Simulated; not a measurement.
# Nb2Se2F, r2SCAN: a self-consistent calculation at fixed positions

Program: an electronic-structure code (development build), plane waves with its own PAW datasets. The cell is disordered. It was generated, and needn't be a real material.

## Input

Lengths are in Å, energies in eV and positions fractional. Keys for the starting density, mixing and convergence are left out.

```yaml
crystal:
  lattice:
    - [4.519608, -0.074226, 0.710385]
    - [0.489216, 4.683292, 0.108479]
    - [-0.195176, -0.377431, 4.321968]
  atoms:
    - { symbol: Nb, position: [0.733754, 0.313352, 0.249994] }
    - { symbol: Nb, position: [0.781819, 0.833096, 0.702651] }
    - { symbol: Se, position: [0.278572, 0.609794, 0.943588] }
    - { symbol: Se, position: [0.258245, 0.144823, 0.637381] }
    - { symbol: F, position: [0.179404, 0.508967, 0.399975] }
kpoints:
  mp_grid: { grid: [4, 4, 4], shift: [0.0, 0.0, 0.0] }
magnetization:
  spin_polarized: false
scf:
  occupations: { method: fermi_dirac }
  lower_state_search: "off"
hamiltonian:
  pseudopotentials: { kind: paw }
  xc: r2scan
basis:
  ecutwfc: 500
```

## Result

- Free energy: -20888.6640 eV per cell, -4177.7328 eV per atom (its zero depends on the PAW datasets)
- Energy extrapolated to zero smearing: -20888.5894 eV per cell
- Valence electrons: 65
- k-points at the start of the run: 36
- Spin: not polarised

Electrons near each atom are the smooth valence density's integral over a sphere (radii in Å: Nb 1.40, Se 1.40, F 0.96). The spheres may overlap, only waves up to 11 Å⁻¹ are summed, and the values aren't ionic charges.

| Atom | Electrons |
|---|---|
| Nb 1 | 11.00 |
| Nb 2 | 11.14 |
| Se 3 | 15.18 |
| Se 4 | 15.20 |
| F 5 | 6.80 |

Long-wave Fourier components of the smooth valence density, as its integral over the cell times exp(-iG·r), in electrons:

| h k l | d, Å | Re | Im |
|---|---|---|---|
| 0 1 0 | 4.676 | -7.11 | -2.14 |
| 1 0 0 | 4.525 | 0.42 | -13.1 |
| 0 0 1 | 4.302 | -3.90 | 10.5 |
| 1 1 0 | 3.425 | -1.15 | 8.98 |
| 1 0 1 | 3.321 | 6.18 | -1.66 |
| 0 1 -1 | 3.299 | -1.10 | -1.28 |
| 1 -1 0 | 3.103 | 0.85 | 6.10 |
| 0 1 1 | 3.048 | -16.4 | 21.4 |
| 1 0 -1 | 2.948 | -13.0 | -0.48 |
| 1 1 1 | 2.722 | 14.9 | -7.47 |
| 1 -1 1 | 2.693 | -9.26 | 24.3 |
| 1 1 -1 | 2.639 | 15.6 | 16.9 |
| 1 -1 -1 | 2.371 | -8.46 | -6.31 |
| 0 2 0 | 2.338 | -1.59 | -10.6 |

This state isn't known to be the ground state.
